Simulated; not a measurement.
# NiTi, PBE: a self-consistent calculation at fixed positions

Program: an electronic-structure code (development build), plane waves with its own PAW datasets. The cell is a known structure type with other elements put in, at an estimated volume. It was generated, and needn't be a real material.

## Input

Lengths are in Å, energies in eV and positions fractional. Keys for the starting density, mixing and convergence are left out.

```yaml
crystal:
  lattice:
    - [2.949025, 0.0, 0.0]
    - [0.0, 2.949025, 0.0]
    - [0.0, 0.0, 2.949025]
  atoms:
    - { symbol: Ni, position: [0.0, 0.0, 0.0] }
    - { symbol: Ti, position: [0.5, 0.5, 0.5] }
kpoints:
  mp_grid: { grid: [6, 6, 6], shift: [0.0, 0.0, 0.0] }
magnetization:
  spin_polarized: false
scf:
  occupations: { method: fermi_dirac }
  lower_state_search: "off"
hamiltonian:
  pseudopotentials: { kind: paw }
  xc: pbe
basis:
  ecutwfc: 420
```

## Result

- Free energy: -8340.0862 eV per cell, -4170.0431 eV per atom (its zero depends on the PAW datasets)
- Energy extrapolated to zero smearing: -8340.0302 eV per cell
- Valence electrons: 30
- k-points at the start of the run: 20
- Spin: not polarised

Electrons near each atom are the smooth valence density's integral over a sphere (radii in Å: Ni 1.38, Ti 1.40). The spheres may overlap, only waves up to 11 Å⁻¹ are summed, and the values aren't ionic charges.

| Atom | Electrons |
|---|---|
| Ni 1 | 17.98 |
| Ti 2 | 11.33 |

Long-wave Fourier components of the smooth valence density, as its integral over the cell times exp(-iG·r), in electrons:

| h k l | d, Å | Re | Im |
|---|---|---|---|
| 0 0 1 | 2.949 | 6.32 | 0.00 |
| 0 1 0 | 2.949 | 6.32 | 0.00 |
| 1 0 0 | 2.949 | 6.32 | 0.00 |
| 0 1 1 | 2.085 | 15.8 | 0.00 |
| 0 1 -1 | 2.085 | 15.8 | 0.00 |
| 1 0 1 | 2.085 | 15.8 | 0.00 |
| 1 0 -1 | 2.085 | 15.8 | 0.00 |
| 1 1 0 | 2.085 | 15.8 | 0.00 |
| 1 -1 0 | 2.085 | 15.8 | 0.00 |
| 1 1 1 | 1.703 | 5.11 | 0.00 |
| 1 1 -1 | 1.703 | 5.11 | 0.00 |
| 1 -1 1 | 1.703 | 5.11 | 0.00 |
| 1 -1 -1 | 1.703 | 5.11 | 0.00 |
| 0 0 2 | 1.474 | 10.5 | 0.00 |

This state isn't known to be the ground state.
